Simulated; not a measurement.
# MgCl2, a composed functional: a self-consistent calculation at fixed positions

Program: an electronic-structure code (development build), plane waves with its own PAW datasets. The cell is a known structure type with other elements put in, at an estimated volume. It was generated, and needn't be a real material.

## Input

Lengths are in Å, energies in eV and positions fractional. Keys for the starting density, mixing and convergence are left out.

```yaml
crystal:
  lattice:
    - [3.665959, 0.0, 0.0]
    - [-1.832979, 3.174818, 0.0]
    - [0.0, 0.0, 6.092221]
  atoms:
    - { symbol: Mg, position: [0.0, 0.0, 0.0] }
    - { symbol: Cl, position: [0.33333, 0.66667, 0.25] }
    - { symbol: Cl, position: [0.66667, 0.33333, 0.75] }
kpoints:
  mp_grid: { grid: [4, 4, 2], shift: [0, 0, 0] }
magnetization:
  spin_polarized: false
scf:
  occupations: { method: fermi_dirac }
hamiltonian:
  pseudopotentials: { kind: paw }
  xc:
    exchange: hjs_pbesol
    correlation: pbesol
    exx: { coeff: 0.191, omega: 0.252 }
basis:
  ecutwfc: 420
```

## Result

The hybrid ran on the mesh above. Its free energy and density were then corrected to a 6×6×3 mesh, by adding the change that a PBEsol run showed between the two meshes.

- Free energy: -4051.5793 eV per cell, -1350.5264 eV per atom (its zero depends on the PAW datasets)
- Valence electrons: 24
- k-points at the start of the run: 8
- Spin: not polarised

Electrons near each atom are the smooth valence density's integral over a sphere (radii in Å: Mg 1.40, Cl 1.28). The spheres may overlap, only waves up to 11 Å⁻¹ are summed, and the values aren't ionic charges.

| Atom | Electrons |
|---|---|
| Mg 1 | 8.81 |
| Cl 2 | 6.22 |
| Cl 3 | 6.22 |

Long-wave Fourier components of the smooth valence density, as its integral over the cell times exp(-iG·r), in electrons:

| h k l | d, Å | Re | Im |
|---|---|---|---|
| 0 0 1 | 6.092 | 8.75 | 0.00 |
| 1 -1 0 | 3.175 | 3.38 | 0.00 |
| 0 1 0 | 3.175 | 3.38 | 0.00 |
| 1 0 0 | 3.175 | 3.38 | 0.00 |
| 0 0 2 | 3.046 | -0.09 | 0.00 |
| 0 1 1 | 2.816 | 12.3 | 0.00 |
| 0 1 -1 | 2.816 | 1.27 | 0.00 |
| 1 0 1 | 2.816 | 1.27 | 0.00 |
| 1 0 -1 | 2.816 | 12.3 | 0.00 |
| 1 -1 1 | 2.816 | 12.3 | 0.00 |
| 1 -1 -1 | 2.816 | 1.27 | 0.00 |
| 0 1 2 | 2.198 | 8.08 | 0.00 |
| 0 1 -2 | 2.198 | 7.82 | 0.00 |
| 1 0 2 | 2.198 | 7.82 | 0.00 |

This state isn't known to be the ground state.
